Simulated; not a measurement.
# La3Ag3Ge3, PBE: a self-consistent calculation at fixed positions

Program: an electronic-structure code (development build), plane waves with its own PAW datasets. The cell is a known structure type with other elements put in, at an estimated volume. It was generated, and needn't be a real material.

## Input

Lengths are in Å, energies in eV and positions fractional. Keys for the starting density, mixing and convergence are left out.

```yaml
crystal:
  lattice:
    - [7.314598, 0.0, 0.0]
    - [-3.657299, 6.334629, 0.0]
    - [0.0, 0.0, 4.321333]
  atoms:
    - { symbol: La, position: [0.5828, 0.0, 0.0] }
    - { symbol: La, position: [0.4172, 0.4172, 0.0] }
    - { symbol: La, position: [0.0, 0.5828, 0.0] }
    - { symbol: Ag, position: [0.3333, 0.6667, 0.5] }
    - { symbol: Ag, position: [0.6667, 0.3333, 0.5] }
    - { symbol: Ag, position: [0.0, 0.0, 0.0] }
    - { symbol: Ge, position: [0.2459, 0.0, 0.5] }
    - { symbol: Ge, position: [0.7541, 0.7541, 0.5] }
    - { symbol: Ge, position: [0.0, 0.2459, 0.5] }
kpoints:
  mp_grid: { grid: [3, 3, 4], shift: [0.0, 0.0, 0.5] }
magnetization:
  spin_polarized: false
scf:
  occupations: { method: fermi_dirac }
  lower_state_search: "off"
hamiltonian:
  pseudopotentials: { kind: paw }
  xc: pbe
basis:
  ecutwfc: 420
```

## Result

- Free energy: -54410.4566 eV per cell, -6045.6063 eV per atom (its zero depends on the PAW datasets)
- Energy extrapolated to zero smearing: -54410.3692 eV per cell
- Valence electrons: 132
- k-points at the start of the run: 8
- Spin: not polarised

Electrons near each atom are the smooth valence density's integral over a sphere (radii in Å: La 1.40, Ag 1.40, Ge 1.40). The spheres may overlap, only waves up to 11 Å⁻¹ are summed, and the values aren't ionic charges.

| Atom | Electrons |
|---|---|
| La 1 | 8.25 |
| La 2 | 8.25 |
| La 3 | 8.25 |
| Ag 4 | 18.21 |
| Ag 5 | 18.21 |
| Ag 6 | 18.15 |
| Ge 7 | 12.90 |
| Ge 8 | 12.89 |
| Ge 9 | 12.90 |

Long-wave Fourier components of the smooth valence density, as the integral over the cell of the density times exp(-iG·r), in electrons:

| h k l | d, Å | Re | Im |
|---|---|---|---|
| 0 1 0 | 6.335 | 7.10 | 0.00 |
| 1 0 0 | 6.335 | 7.10 | 0.00 |
| 1 -1 0 | 6.335 | 7.08 | 0.00 |
| 0 0 1 | 4.321 | -30.5 | 0.00 |
| 1 1 0 | 3.657 | 26.1 | -11.0 |
| 2 -1 0 | 3.657 | 26.1 | 11.0 |
| 1 -2 0 | 3.657 | 26.1 | -11.0 |
| 0 1 1 | 3.570 | 13.2 | 0.00 |
| 0 1 -1 | 3.570 | 13.2 | 0.00 |
| 1 0 1 | 3.570 | 13.2 | 0.00 |
| 1 0 -1 | 3.570 | 13.2 | 0.00 |
| 1 -1 1 | 3.570 | 13.3 | 0.00 |
| 1 -1 -1 | 3.570 | 13.3 | 0.00 |
| 0 2 0 | 3.167 | -1.32 | 0.00 |

This state isn't known to be the ground state.
